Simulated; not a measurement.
# Cu2Se4, a composed functional: a self-consistent calculation at fixed positions

Program: an electronic-structure code (development build), plane waves with its own PAW datasets. The cell is strained, with displaced atoms. It was generated, and needn't be a real material.

## Input

Lengths are in Å, energies in eV and positions fractional. Keys for the starting density, mixing and convergence are left out.

```yaml
crystal:
  lattice:
    - [4.923746, -0.023012, 0.032516]
    - [-0.028373, 6.229208, 0.030733]
    - [0.02429, 0.018619, 3.768125]
  atoms:
    - { symbol: Cu, position: [0.993612, 0.998831, 0.971812] }
    - { symbol: Cu, position: [0.505344, 0.512978, 0.485852] }
    - { symbol: Se, position: [0.21358, 0.371301, 0.057883] }
    - { symbol: Se, position: [0.814058, 0.614009, 0.985478] }
    - { symbol: Se, position: [0.696298, 0.100485, 0.489161] }
    - { symbol: Se, position: [0.28863, 0.895629, 0.498061] }
kpoints:
  mp_grid: { grid: [3, 2, 3], shift: [0, 0, 0] }
magnetization:
  spin_polarized: false
scf:
  occupations: { method: fermi_dirac }
hamiltonian:
  pseudopotentials: { kind: paw }
  xc:
    exchange: hjs_pbesol
    correlation: pbesol
    exx: { coeff: 0.249, omega: 0.186 }
basis:
  ecutwfc: 420
```

## Result

The hybrid ran on the mesh above. Its free energy and density were then corrected to a 4×3×5 mesh, by adding the change that a PBEsol run showed between the two meshes.

- Free energy: -34949.7072 eV per cell, -5824.9512 eV per atom (its zero depends on the PAW datasets)
- Valence electrons: 102
- k-points at the start of the run: 10
- Spin: not polarised

Electrons near each atom are the smooth valence density's integral over a sphere (radii in Å: Cu 1.40, Se 1.40). The spheres may overlap, only waves up to 11 Å⁻¹ are summed, and the values aren't ionic charges.

| Atom | Electrons |
|---|---|
| Cu 1 | 18.76 |
| Cu 2 | 18.62 |
| Se 3 | 14.97 |
| Se 4 | 14.97 |
| Se 5 | 15.03 |
| Se 6 | 15.04 |

Long-wave Fourier components of the smooth valence density, as its integral over the cell times exp(-iG·r), in electrons:

| h k l | d, Å | Re | Im |
|---|---|---|---|
| 0 1 0 | 6.229 | 2.26 | 0.89 |
| 1 0 0 | 4.923 | 0.64 | 0.16 |
| 1 -1 0 | 3.880 | 22.8 | -0.83 |
| 1 1 0 | 3.845 | 18.7 | 0.32 |
| 0 0 1 | 3.768 | -1.03 | -2.83 |
| 0 1 1 | 3.238 | -7.92 | 3.68 |
| 0 1 -1 | 3.210 | -0.20 | -6.83 |
| 0 2 0 | 3.114 | 36.7 | -1.93 |
| 1 0 1 | 3.011 | 37.5 | 4.14 |
| 1 0 -1 | 2.973 | 45.5 | -3.18 |
| 1 1 1 | 2.713 | -21.6 | 5.48 |
| 1 -1 1 | 2.709 | 28.5 | -1.14 |
| 1 -1 -1 | 2.697 | 20.0 | -1.50 |
| 1 1 -1 | 2.669 | -26.3 | -0.95 |

This state isn't known to be the ground state.
